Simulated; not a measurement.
# Se12Al8, PBE: a self-consistent calculation at fixed positions

Program: an electronic-structure code (development build), plane waves with its own PAW datasets. The cell is a slab in vacuum. It was generated, and needn't be a real material.

## Input

Lengths are in Å, energies in eV and positions fractional. Keys for the starting density, mixing and convergence are left out.

```yaml
crystal:
  lattice:
    - [6.696929, 0.0, 0.0]
    - [3.304489, 6.591211, 0.0]
    - [0.0, 0.0, 23.318557]
  atoms:
    - { symbol: Se, position: [0.870591, 0.220682, 0.168091] }
    - { symbol: Se, position: [0.274159, 0.433563, 0.408031] }
    - { symbol: Se, position: [0.971521, 0.652038, 0.136243] }
    - { symbol: Se, position: [0.368091, 0.907969, 0.374244] }
    - { symbol: Se, position: [0.909935, 0.045741, 0.019023] }
    - { symbol: Se, position: [0.348373, 0.300706, 0.256109] }
    - { symbol: Se, position: [0.404767, 0.754251, 0.215135] }
    - { symbol: Se, position: [0.824673, 0.03629, 0.449828] }
    - { symbol: Se, position: [0.393306, 0.123188, 0.096669] }
    - { symbol: Se, position: [0.792114, 0.370489, 0.321331] }
    - { symbol: Se, position: [0.544362, 0.552708, 0.056736] }
    - { symbol: Se, position: [0.903357, 0.846731, 0.289631] }
    - { symbol: Al, position: [0.783485, 0.006133, 0.105117] }
    - { symbol: Al, position: [0.185262, 0.254183, 0.345649] }
    - { symbol: Al, position: [0.713694, 0.541506, 0.148521] }
    - { symbol: Al, position: [0.089831, 0.818151, 0.388449] }
    - { symbol: Al, position: [0.31486, 0.919817, 0.028161] }
    - { symbol: Al, position: [0.704019, 0.185085, 0.26445] }
    - { symbol: Al, position: [0.256797, 0.452053, 0.067203] }
    - { symbol: Al, position: [0.642136, 0.697581, 0.305082] }
kpoints:
  mp_grid: { grid: [3, 3, 1], shift: [0.0, 0.5, 0.0] }
magnetization:
  spin_polarized: false
scf:
  occupations: { method: fermi_dirac }
  lower_state_search: "off"
hamiltonian:
  pseudopotentials: { kind: paw }
  xc: pbe
basis:
  ecutwfc: 420
```

## Result

- Free energy: -69937.5914 eV per cell, -3496.8796 eV per atom (its zero depends on the PAW datasets)
- Energy extrapolated to zero smearing: -69937.3930 eV per cell
- Valence electrons: 216
- k-points at the start of the run: 5
- Spin: not polarised

Electrons near each atom are the smooth valence density's integral over a sphere (radii in Å: Se 1.40, Al 1.40). The spheres may overlap, only waves up to 11 Å⁻¹ are summed, and the values aren't ionic charges.

| Atom | Electrons |
|---|---|
| Se 1 | 15.28 |
| Se 2 | 15.06 |
| Se 3 | 15.23 |
| Se 4 | 15.25 |
| Se 5 | 15.11 |
| Se 6 | 15.19 |
| Se 7 | 14.95 |
| Se 8 | 14.86 |
| Se 9 | 15.22 |
| Se 10 | 15.41 |
| Se 11 | 15.15 |
| Se 12 | 15.16 |
| Al 13 | 2.38 |
| Al 14 | 2.37 |
| Al 15 | 2.61 |
| Al 16 | 2.29 |
| Al 17 | 1.97 |
| Al 18 | 2.74 |
| Al 19 | 2.16 |
| Al 20 | 2.31 |

Long-wave Fourier components of the smooth valence density, as its integral over the cell times exp(-iG·r), in electrons:

| h k l | d, Å | Re | Im |
|---|---|---|---|
| 0 0 1 | 23.319 | 18.6 | -144 |
| 0 0 2 | 11.659 | -13.2 | -4.78 |
| 0 0 3 | 7.773 | 17.0 | -42.0 |
| 0 1 0 | 6.591 | 13.0 | -10.6 |
| 0 1 1 | 6.343 | -7.61 | 1.23 |
| 0 1 -1 | 6.343 | 1.48 | -0.20 |
| 1 0 0 | 5.987 | 0.77 | 6.64 |
| 1 1 0 | 5.955 | 23.5 | 11.8 |
| 0 0 4 | 5.830 | -10.8 | -12.5 |
| 1 0 1 | 5.799 | -2.02 | 11.1 |
| 1 0 -1 | 5.799 | -2.30 | 6.80 |
| 1 1 1 | 5.769 | 9.95 | -18.5 |
| 1 1 -1 | 5.769 | 4.52 | -7.59 |
| 0 1 2 | 5.738 | 17.5 | 1.99 |

This state isn't known to be the ground state.
